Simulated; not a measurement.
# Ga2Zn2Na4, r2SCAN: a self-consistent calculation at fixed positions

Program: an electronic-structure code (development build), plane waves with its own PAW datasets. The cell is a known structure type with other elements put in, at an estimated volume, with no exact symmetry. It was generated, and needn't be a real material.

## Input

Lengths are in Å, energies in eV and positions fractional. Keys for the starting density, mixing and convergence are left out.

```yaml
crystal:
  lattice:
    - [4.80215044, 3.86054954, -0.19133048]
    - [4.69978081, -3.73372632, -0.05021972]
    - [0.14453229, 0.10460358, -5.40522184]
  atoms:
    - { symbol: Ga, position: [0.791729, 0.230899, 0.762881] }
    - { symbol: Ga, position: [0.195344, 0.724442, 0.219815] }
    - { symbol: Zn, position: [0.469197, 0.507072, 0.983807] }
    - { symbol: Zn, position: [0.486375, 0.510904, 0.470422] }
    - { symbol: Na, position: [0.263186, 0.070985, 0.729254] }
    - { symbol: Na, position: [0.684659, 0.985288, 0.262049] }
    - { symbol: Na, position: [0.003787, 0.337208, 0.27813] }
    - { symbol: Na, position: [0.982987, 0.661495, 0.76896] }
kpoints:
  mp_grid: { grid: [3, 3, 4], shift: [0.0, 0.5, 0.5] }
magnetization:
  spin_polarized: false
scf:
  occupations: { method: fermi_dirac }
  lower_state_search: "off"
hamiltonian:
  pseudopotentials: { kind: paw }
  xc: r2scan
basis:
  ecutwfc: 500
```

## Result

- Free energy: -20186.0610 eV per cell, -2523.2576 eV per atom (its zero depends on the PAW datasets)
- Energy extrapolated to zero smearing: -20185.9992 eV per cell
- Valence electrons: 86
- k-points at the start of the run: 18
- Spin: not polarised

Electrons near each atom are the smooth valence density's integral over a sphere (radii in Å: Ga 1.40, Zn 1.40, Na 1.40). The spheres may overlap, only waves up to 11 Å⁻¹ are summed, and the values aren't ionic charges.

| Atom | Electrons |
|---|---|
| Ga 1 | 11.90 |
| Ga 2 | 12.09 |
| Zn 3 | 11.34 |
| Zn 4 | 11.17 |
| Na 5 | 8.22 |
| Na 6 | 8.23 |
| Na 7 | 8.31 |
| Na 8 | 8.28 |

Long-wave Fourier components of the smooth valence density, as its integral over the cell times exp(-iG·r), in electrons:

| h k l | d, Å | Re | Im |
|---|---|---|---|
| 1 0 0 | 6.001 | -2.10 | -2.69 |
| 0 1 0 | 5.855 | -15.2 | -1.60 |
| 0 0 1 | 5.397 | 1.15 | -0.69 |
| 1 1 0 | 4.745 | 24.6 | 5.20 |
| 1 0 1 | 4.142 | -6.02 | 0.88 |
| 0 1 1 | 3.975 | 10.4 | 5.97 |
| 0 1 -1 | 3.962 | -13.5 | 0.20 |
| 1 0 -1 | 3.895 | 7.29 | -3.91 |
| 1 -1 0 | 3.794 | -7.46 | 5.51 |
| 1 1 1 | 3.658 | 10.3 | 3.85 |
| 1 1 -1 | 3.476 | -3.54 | 4.22 |
| 1 -1 1 | 3.159 | 17.1 | 3.87 |
| 1 -1 -1 | 3.051 | -21.6 | -5.24 |
| 2 0 0 | 3.001 | 3.43 | 0.76 |

This state isn't known to be the ground state.
